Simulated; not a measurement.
# Ge3Zn3Li3, PBE0: a self-consistent calculation at fixed positions

Program: an electronic-structure code (development build), plane waves with its own PAW datasets. The cell matches entry 1528670 of the Crystallography Open Database, at 1.037 times its volume per atom.

## Input

Lengths are in Å, energies in eV and positions fractional. Keys for the starting density, mixing and convergence are left out.

```yaml
crystal:
  lattice:
    - [2.164648, 3.749276, 0.0]
    - [-2.164648, 3.749276, 0.0]
    - [0.0, 0.0, 9.478703]
  atoms:
    - { symbol: Ge, position: [0.0, 0.0, 0.0] }
    - { symbol: Zn, position: [0.0, 0.0, 0.29483] }
    - { symbol: Zn, position: [0.0, 0.0, 0.70517] }
    - { symbol: Li, position: [0.3333, 0.3334, 0.5] }
    - { symbol: Zn, position: [0.6667, 0.6666, 0.0] }
    - { symbol: Li, position: [0.3333, 0.3334, 0.16] }
    - { symbol: Li, position: [0.3334, 0.3333, 0.84] }
    - { symbol: Ge, position: [0.6667, 0.6666, 0.36328] }
    - { symbol: Ge, position: [0.6666, 0.6667, 0.63672] }
kpoints:
  mp_grid: { grid: [3, 3, 1], shift: [0, 0, 0] }
magnetization:
  spin_polarized: false
scf:
  occupations: { method: fermi_dirac }
hamiltonian:
  pseudopotentials: { kind: paw }
  xc: pbe0
basis:
  ecutwfc: 420
```

## Result

The hybrid ran on the mesh above. Its free energy and density were then corrected to a 5×5×2 mesh, by adding the change that a PBE run showed between the two meshes.

- Free energy: -23461.1601 eV per cell, -2606.7956 eV per atom (its zero depends on the PAW datasets)
- Valence electrons: 87
- k-points at the start of the run: 5
- Spin: not polarised

Electrons near each atom are the smooth valence density's integral over a sphere (radii in Å: Ge 1.40, Zn 1.40, Li 1.40). The spheres may overlap, only waves up to 11 Å⁻¹ are summed, and the values aren't ionic charges.

| Atom | Electrons |
|---|---|
| Ge 1 | 13.05 |
| Zn 2 | 11.23 |
| Zn 3 | 11.23 |
| Li 4 | 2.64 |
| Zn 5 | 11.33 |
| Li 6 | 2.56 |
| Li 7 | 2.56 |
| Ge 8 | 12.97 |
| Ge 9 | 12.97 |

Long-wave Fourier components of the smooth valence density, as the integral over the cell of the density times exp(-iG·r), in electrons:

| h k l | d, Å | Re | Im |
|---|---|---|---|
| 0 0 1 | 9.479 | 1.18 | 0.00 |
| 0 0 2 | 4.739 | 1.63 | 0.00 |
| 0 1 0 | 3.749 | 11.0 | 21.5 |
| 1 0 0 | 3.749 | 11.1 | 21.5 |
| 1 1 0 | 3.749 | 11.1 | -21.5 |
| 0 1 1 | 3.486 | 7.69 | -4.11 |
| 0 1 -1 | 3.486 | 7.70 | -4.12 |
| 1 0 1 | 3.486 | 7.71 | -4.12 |
| 1 0 -1 | 3.486 | 7.70 | -4.11 |
| 1 1 1 | 3.486 | 7.70 | 4.12 |
| 1 1 -1 | 3.486 | 7.70 | 4.12 |
| 0 0 3 | 3.160 | 43.0 | 0.00 |
| 0 1 2 | 2.940 | -7.43 | 4.56 |
| 0 1 -2 | 2.940 | -7.43 | 4.56 |

This state isn't known to be the ground state.
